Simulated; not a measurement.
# Ti2N2Cl2, r2SCAN: a self-consistent calculation at fixed positions

Program: an electronic-structure code (development build), plane waves with its own PAW datasets. The cell is a known structure type with other elements put in, at an estimated volume. It was generated, and needn't be a real material.

## Input

Lengths are in Å, energies in eV and positions fractional. Keys for the starting density, mixing and convergence are left out.

```yaml
crystal:
  lattice:
    - [3.852847, 0.0, 0.0]
    - [0.0, 3.285762, 0.0]
    - [0.0, 0.0, 8.174669]
  atoms:
    - { symbol: Ti, position: [0.0, 0.5, 0.08] }
    - { symbol: Ti, position: [0.5, 0.0, 0.92] }
    - { symbol: "N", position: [0.0, 0.0, 0.95] }
    - { symbol: "N", position: [0.5, 0.5, 0.05] }
    - { symbol: Cl, position: [0.0, 0.0, 0.33] }
    - { symbol: Cl, position: [0.5, 0.5, 0.67] }
kpoints:
  mp_grid: { grid: [5, 6, 3], shift: [0.0, 0.0, 0.5] }
magnetization:
  spin_polarized: false
scf:
  occupations: { method: fermi_dirac }
  lower_state_search: "off"
hamiltonian:
  pseudopotentials: { kind: paw }
  xc: r2scan
total_charge: 2
basis:
  ecutwfc: 500
```

## Result

- Free energy: -7964.2000 eV per cell, -1327.3667 eV per atom (its zero depends on the PAW datasets)
- Energy extrapolated to zero smearing: -7964.0837 eV per cell
- Valence electrons: 46
- k-points at the start of the run: 24
- Spin: not polarised

Electrons near each atom are the smooth valence density's integral over a sphere (radii in Å: Ti 1.40, N 1.02, Cl 1.28). The spheres may overlap, only waves up to 11 Å⁻¹ are summed, and the values aren't ionic charges.

| Atom | Electrons |
|---|---|
| Ti 1 | 11.56 |
| Ti 2 | 11.56 |
| N 3 | 5.01 |
| N 4 | 5.01 |
| Cl 5 | 5.77 |
| Cl 6 | 5.77 |

Long-wave Fourier components of the smooth valence density, as its integral over the cell times exp(-iG·r), in electrons:

| h k l | d, Å | Re | Im |
|---|---|---|---|
| 0 0 1 | 8.175 | 22.0 | 0.00 |
| 0 0 2 | 4.087 | 11.0 | 0.00 |
| 1 0 1 | 3.485 | 0.00 | -12.2 |
| 1 0 -1 | 3.485 | 0.00 | 12.2 |
| 0 1 1 | 3.049 | 0.00 | 3.00 |
| 0 1 -1 | 3.049 | 0.00 | -3.00 |
| 1 0 2 | 2.804 | 0.00 | -2.70 |
| 1 0 -2 | 2.804 | 0.00 | 2.70 |
| 0 0 3 | 2.725 | 10.4 | 0.00 |
| 0 1 2 | 2.561 | 0.00 | 18.2 |
| 0 1 -2 | 2.561 | 0.00 | -18.2 |
| 1 1 0 | 2.500 | -1.44 | 0.00 |
| 1 -1 0 | 2.500 | -1.44 | 0.00 |
| 1 1 1 | 2.391 | -7.09 | 0.00 |

This state isn't known to be the ground state.
